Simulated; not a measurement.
# Hg6Th2, a composed functional: a self-consistent calculation at fixed positions

Program: an electronic-structure code (development build), plane waves with its own PAW datasets. The cell is strained, with displaced atoms. It was generated, and needn't be a real material.

## Input

Lengths are in Å, energies in eV and positions fractional. Keys for the starting density, mixing and convergence are left out.

```yaml
crystal:
  lattice:
    - [6.831599, 0.001118, -0.08508]
    - [-3.414832, 5.993831, 0.031522]
    - [-0.0621, -0.009286, 5.012118]
  atoms:
    - { symbol: Hg, position: [0.870567, 0.670826, 0.21068] }
    - { symbol: Hg, position: [0.170863, 0.810513, 0.75129] }
    - { symbol: Hg, position: [0.324212, 0.176929, 0.282551] }
    - { symbol: Hg, position: [0.196403, 0.324268, 0.708032] }
    - { symbol: Hg, position: [0.805945, 0.185507, 0.194282] }
    - { symbol: Hg, position: [0.642675, 0.814955, 0.70676] }
    - { symbol: Th, position: [0.454039, 0.757819, 0.244354] }
    - { symbol: Th, position: [0.639086, 0.307646, 0.715637] }
kpoints:
  mp_grid: { grid: [2, 2, 2], shift: [0, 0, 0] }
magnetization:
  spin_polarized: false
scf:
  occupations: { method: gaussian, width: 0.0834 }
hamiltonian:
  pseudopotentials: { kind: paw }
  xc: { preset: r2scan0, exx: 0.103 }
basis:
  ecutwfc: 500
```

## Result

The hybrid ran on the mesh above. Its free energy and density were then corrected to a 3×3×4 mesh, by adding the change that an r2SCAN run showed between the two meshes.

- Free energy: -109445.8137 eV per cell, -13680.7267 eV per atom (its zero depends on the PAW datasets)
- Valence electrons: 144
- k-points at the start of the run: 8
- Spin: not polarised

Electrons near each atom are the smooth valence density's integral over a sphere (radii in Å: Hg 1.40, Th 1.40). The spheres may overlap, only waves up to 11 Å⁻¹ are summed, and the values aren't ionic charges.

| Atom | Electrons |
|---|---|
| Hg 1 | 18.64 |
| Hg 2 | 18.64 |
| Hg 3 | 18.73 |
| Hg 4 | 18.64 |
| Hg 5 | 18.81 |
| Hg 6 | 18.90 |
| Th 7 | 8.64 |
| Th 8 | 8.49 |

Long-wave Fourier components of the smooth valence density, as the integral over the cell of the density times exp(-iG·r), in electrons:

| h k l | d, Å | Re | Im |
|---|---|---|---|
| 0 1 0 | 5.994 | 9.35 | 0.85 |
| 1 0 0 | 5.935 | -0.42 | -0.53 |
| 1 -1 0 | 5.934 | 5.38 | -3.41 |
| 0 0 1 | 5.011 | -3.66 | 0.50 |
| 1 0 -1 | 3.874 | -12.8 | 12.9 |
| 1 -1 -1 | 3.866 | 8.59 | -5.94 |
| 0 1 -1 | 3.852 | 16.0 | 5.06 |
| 0 1 1 | 3.838 | -16.9 | -0.16 |
| 1 -1 1 | 3.792 | -25.6 | 0.52 |
| 1 0 1 | 3.785 | 27.6 | 6.13 |
| 1 1 0 | 3.450 | -21.3 | 1.15 |
| 1 -2 0 | 3.449 | -16.3 | 8.04 |
| 2 -1 0 | 3.415 | -20.7 | -23.1 |
| 0 2 0 | 2.997 | -54.4 | 1.10 |

This state isn't known to be the ground state.
